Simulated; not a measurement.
# YRu2Ge2, r2SCAN: a self-consistent calculation at fixed positions

Program: an electronic-structure code (development build), plane waves with its own PAW datasets. The cell is strained, with displaced atoms. It was generated, and needn't be a real material.

## Input

Lengths are in Å, energies in eV and positions fractional. Keys for the starting density, mixing and convergence are left out.

```yaml
crystal:
  lattice:
    - [-0.135195, 4.113365, -0.115319]
    - [4.357075, -0.135195, 0.060956]
    - [2.039978, 2.123333, -4.735186]
  atoms:
    - { symbol: "Y", position: [0.060588, 0.026792, 0.985924] }
    - { symbol: Ru, position: [0.771102, 0.280527, 0.514544] }
    - { symbol: Ru, position: [0.294637, 0.79094, 0.446704] }
    - { symbol: Ge, position: [0.371167, 0.37799, 0.257059] }
    - { symbol: Ge, position: [0.656425, 0.61891, 0.734487] }
kpoints:
  mp_grid: { grid: [5, 5, 4], shift: [0.5, 0.5, 0.5] }
magnetization:
  spin_polarized: false
scf:
  occupations: { method: fermi_dirac, width: 0.0389 }
  lower_state_search: "off"
hamiltonian:
  pseudopotentials: { kind: paw }
  xc: r2scan
basis:
  ecutwfc: 500
```

## Result

- Free energy: -24249.1730 eV per cell, -4849.8346 eV per atom (its zero depends on the PAW datasets)
- Energy extrapolated to zero smearing: -24249.1687 eV per cell
- Valence electrons: 71
- k-points at the start of the run: 50
- Spin: not polarised

Electrons near each atom are the smooth valence density's integral over a sphere (radii in Å: Y 1.40, Ru 1.40, Ge 1.40). The spheres may overlap, only waves up to 11 Å⁻¹ are summed, and the values aren't ionic charges.

| Atom | Electrons |
|---|---|
| Y 1 | 8.86 |
| Ru 2 | 15.63 |
| Ru 3 | 15.48 |
| Ge 4 | 13.81 |
| Ge 5 | 13.72 |

Long-wave Fourier components of the smooth valence density, as its integral over the cell times exp(-iG·r), in electrons:

| h k l | d, Å | Re | Im |
|---|---|---|---|
| 0 0 1 | 4.701 | -19.1 | -2.44 |
| 0 1 0 | 3.987 | -8.59 | -1.49 |
| 0 1 1 | 3.908 | -2.93 | -1.49 |
| 1 0 1 | 3.839 | -13.0 | -0.70 |
| 1 0 0 | 3.686 | -9.11 | -0.89 |
| 1 -1 0 | 3.082 | 4.73 | -3.41 |
| 1 1 1 | 2.895 | 5.66 | 2.54 |
| 1 -1 1 | 2.652 | 22.4 | 1.73 |
| 0 1 -1 | 2.575 | 13.4 | 0.06 |
| 1 0 2 | 2.560 | 22.6 | -1.07 |
| 0 1 2 | 2.511 | 12.1 | 0.81 |
| 1 -1 -1 | 2.509 | 15.8 | -2.35 |
| 1 1 2 | 2.489 | 17.5 | -4.30 |
| 1 1 0 | 2.442 | 15.9 | -8.40 |

This state isn't known to be the ground state.
